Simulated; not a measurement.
# Pb12Sr6Al12, PBE: a self-consistent calculation at fixed positions

Program: an electronic-structure code (development build), plane waves with its own PAW datasets. The cell is a slab in vacuum. It was generated, and needn't be a real material.

## Input

Lengths are in Å, energies in eV and positions fractional. Keys for the starting density, mixing and convergence are left out.

```yaml
crystal:
  lattice:
    - [4.574823, 0.0, 0.0]
    - [2.539092, 8.361538, 0.0]
    - [0.0, 0.0, 33.08345543]
  atoms:
    - { symbol: Pb, position: [0.352954, 0.268557, 0.256926] }
    - { symbol: Pb, position: [0.153558, 0.669935, 0.33474534] }
    - { symbol: Pb, position: [0.990096, 0.060035, 0.41788821] }
    - { symbol: Pb, position: [0.756209, 0.464229, 0.50920924] }
    - { symbol: Pb, position: [0.529572, 0.869034, 0.59062055] }
    - { symbol: Pb, position: [0.361753, 0.263941, 0.67830261] }
    - { symbol: Pb, position: [0.468025, 0.077122, 0.30772005] }
    - { symbol: Pb, position: [0.270503, 0.492016, 0.39400357] }
    - { symbol: Pb, position: [0.07481, 0.862598, 0.4809653] }
    - { symbol: Pb, position: [0.841616, 0.280065, 0.56454167] }
    - { symbol: Pb, position: [0.626519, 0.685051, 0.65099616] }
    - { symbol: Pb, position: [0.443069, 0.07343, 0.73740933] }
    - { symbol: Sr, position: [0.779272, 0.370355, 0.33012755] }
    - { symbol: Sr, position: [0.588725, 0.787896, 0.40637818] }
    - { symbol: Sr, position: [0.414279, 0.172957, 0.49284563] }
    - { symbol: Sr, position: [0.217886, 0.545625, 0.57579242] }
    - { symbol: Sr, position: [0.975996, 0.970485, 0.66020257] }
    - { symbol: Sr, position: [0.793789, 0.361384, 0.743074] }
    - { symbol: Al, position: [0.215332, 0.583151, 0.26381582] }
    - { symbol: Al, position: [0.005615, 0.951924, 0.35075324] }
    - { symbol: Al, position: [0.793816, 0.384886, 0.43613897] }
    - { symbol: Al, position: [0.630307, 0.762218, 0.51563801] }
    - { symbol: Al, position: [0.391664, 0.160253, 0.59821368] }
    - { symbol: Al, position: [0.19378, 0.536852, 0.68353945] }
    - { symbol: Al, position: [0.559417, 0.78585, 0.30362652] }
    - { symbol: Al, position: [0.437638, 0.160442, 0.39057123] }
    - { symbol: Al, position: [0.199884, 0.581691, 0.47102883] }
    - { symbol: Al, position: [0.027923, 0.978603, 0.55739905] }
    - { symbol: Al, position: [0.756799, 0.376594, 0.63562109] }
    - { symbol: Al, position: [0.548877, 0.777695, 0.73074882] }
kpoints:
  mp_grid: { grid: [4, 2, 1], shift: [0.5, 0.5, 0.0] }
magnetization:
  spin_polarized: false
scf:
  occupations: { method: fermi_dirac, width: 0.0342 }
  lower_state_search: "off"
hamiltonian:
  pseudopotentials: { kind: paw }
  xc: pbe
efield:
  axis: 3
  dipole_correction: true
basis:
  ecutwfc: 420
```

## Result

- Free energy: -170569.7135 eV per cell, -5685.6571 eV per atom (its zero depends on the PAW datasets)
- Energy extrapolated to zero smearing: -170569.6860 eV per cell
- Valence electrons: 264
- k-points at the start of the run: 4
- Spin: not polarised

Electrons near each atom are the smooth valence density's integral over a sphere (radii in Å: Pb 1.40, Sr 1.40, Al 1.40). The spheres may overlap, only waves up to 11 Å⁻¹ are summed, and the values aren't ionic charges.

| Atom | Electrons |
|---|---|
| Pb 1 | 12.38 |
| Pb 2 | 12.69 |
| Pb 3 | 12.57 |
| Pb 4 | 12.68 |
| Pb 5 | 12.60 |
| Pb 6 | 12.58 |
| Pb 7 | 12.57 |
| Pb 8 | 12.51 |
| Pb 9 | 12.54 |
| Pb 10 | 12.69 |
| Pb 11 | 12.46 |
| Pb 12 | 12.36 |
| Sr 13 | 8.14 |
| Sr 14 | 8.20 |
| Sr 15 | 8.13 |
| Sr 16 | 8.18 |
| Sr 17 | 8.13 |
| Sr 18 | 8.06 |
| Al 19 | 2.02 |
| Al 20 | 2.47 |
| Al 21 | 2.20 |
| Al 22 | 2.31 |
| Al 23 | 2.32 |
| Al 24 | 2.28 |
| Al 25 | 2.18 |
| Al 26 | 2.24 |
| Al 27 | 2.36 |
| Al 28 | 2.33 |
| Al 29 | 2.30 |
| Al 30 | 1.96 |

Long-wave Fourier components of the smooth valence density, as its integral over the cell times exp(-iG·r), in electrons:

| h k l | d, Å | Re | Im |
|---|---|---|---|
| 0 0 1 | 33.084 | -163 | 2.90 |
| 0 0 2 | 16.542 | -4.50 | 1.27 |
| 0 0 3 | 11.028 | 49.4 | -3.07 |
| 0 1 0 | 8.361 | 3.33 | -20.1 |
| 0 0 4 | 8.271 | 3.35 | -4.13 |
| 0 1 1 | 8.107 | 2.60 | 5.65 |
| 0 1 -1 | 8.107 | -1.22 | -8.16 |
| 0 1 2 | 7.462 | -8.85 | 22.0 |
| 0 1 -2 | 7.462 | -1.88 | 22.7 |
| 0 1 3 | 6.663 | 4.11 | -7.17 |
| 0 1 -3 | 6.663 | -1.66 | 12.2 |
| 0 0 5 | 6.617 | -22.8 | 8.68 |
| 0 1 4 | 5.880 | 3.73 | -21.5 |
| 0 1 -4 | 5.880 | 8.15 | -44.4 |

This state isn't known to be the ground state.
